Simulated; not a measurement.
# YbPd3Ga, PBE: a self-consistent calculation at fixed positions

Program: an electronic-structure code (development build), plane waves with its own PAW datasets. The cell is disordered. It was generated, and needn't be a real material.

## Input

Lengths are in Å, energies in eV and positions fractional. Keys for the starting density, mixing and convergence are left out.

```yaml
crystal:
  lattice:
    - [4.805352, -0.526644, -0.0873]
    - [0.305405, 4.37389, -0.338404]
    - [0.884744, -0.062525, 3.550607]
  atoms:
    - { symbol: Yb, position: [0.688505, 0.979167, 0.940888] }
    - { symbol: Pd, position: [0.106923, 0.609081, 0.819739] }
    - { symbol: Pd, position: [0.373264, 0.2048, 0.566273] }
    - { symbol: Pd, position: [0.78535, 0.514455, 0.408282] }
    - { symbol: Ga, position: [0.060239, 0.946158, 0.31981] }
kpoints:
  mp_grid: { grid: [4, 4, 5], shift: [0.0, 0.5, 0.0] }
magnetization:
  spin_polarized: false
scf:
  occupations: { method: fermi_dirac }
  lower_state_search: "off"
hamiltonian:
  pseudopotentials: { kind: paw }
  xc: pbe
basis:
  ecutwfc: 420
```

## Result

- Free energy: -38493.5421 eV per cell, -7698.7084 eV per atom (its zero depends on the PAW datasets)
- Energy extrapolated to zero smearing: -38493.4815 eV per cell
- Valence electrons: 91
- k-points at the start of the run: 40
- Spin: not polarised

Electrons near each atom are the smooth valence density's integral over a sphere (radii in Å: Yb 1.40, Pd 1.40, Ga 1.40). The spheres may overlap, only waves up to 11 Å⁻¹ are summed, and the values aren't ionic charges.

| Atom | Electrons |
|---|---|
| Yb 1 | 22.63 |
| Pd 2 | 18.04 |
| Pd 3 | 18.00 |
| Pd 4 | 17.92 |
| Ga 5 | 13.21 |

Long-wave Fourier components of the smooth valence density, as its integral over the cell times exp(-iG·r), in electrons:

| h k l | d, Å | Re | Im |
|---|---|---|---|
| 1 0 0 | 4.710 | 7.16 | 9.20 |
| 0 1 0 | 4.384 | 7.98 | 2.74 |
| 0 0 1 | 3.558 | -4.84 | 7.58 |
| 1 -1 0 | 3.244 | -5.10 | -12.8 |
| 1 0 1 | 3.202 | 8.01 | 4.48 |
| 1 1 0 | 3.175 | -16.1 | 20.5 |
| 0 1 -1 | 2.860 | 13.6 | 14.9 |
| 1 -1 1 | 2.685 | -26.6 | 19.3 |
| 0 1 1 | 2.675 | 13.6 | 9.78 |
| 1 0 -1 | 2.577 | -6.72 | 15.7 |
| 1 1 1 | 2.497 | -21.0 | 5.99 |
| 2 0 0 | 2.355 | -10.7 | -10.7 |
| 1 1 -1 | 2.259 | 17.6 | 30.4 |
| 2 0 1 | 2.202 | 1.14 | -23.1 |

This state isn't known to be the ground state.
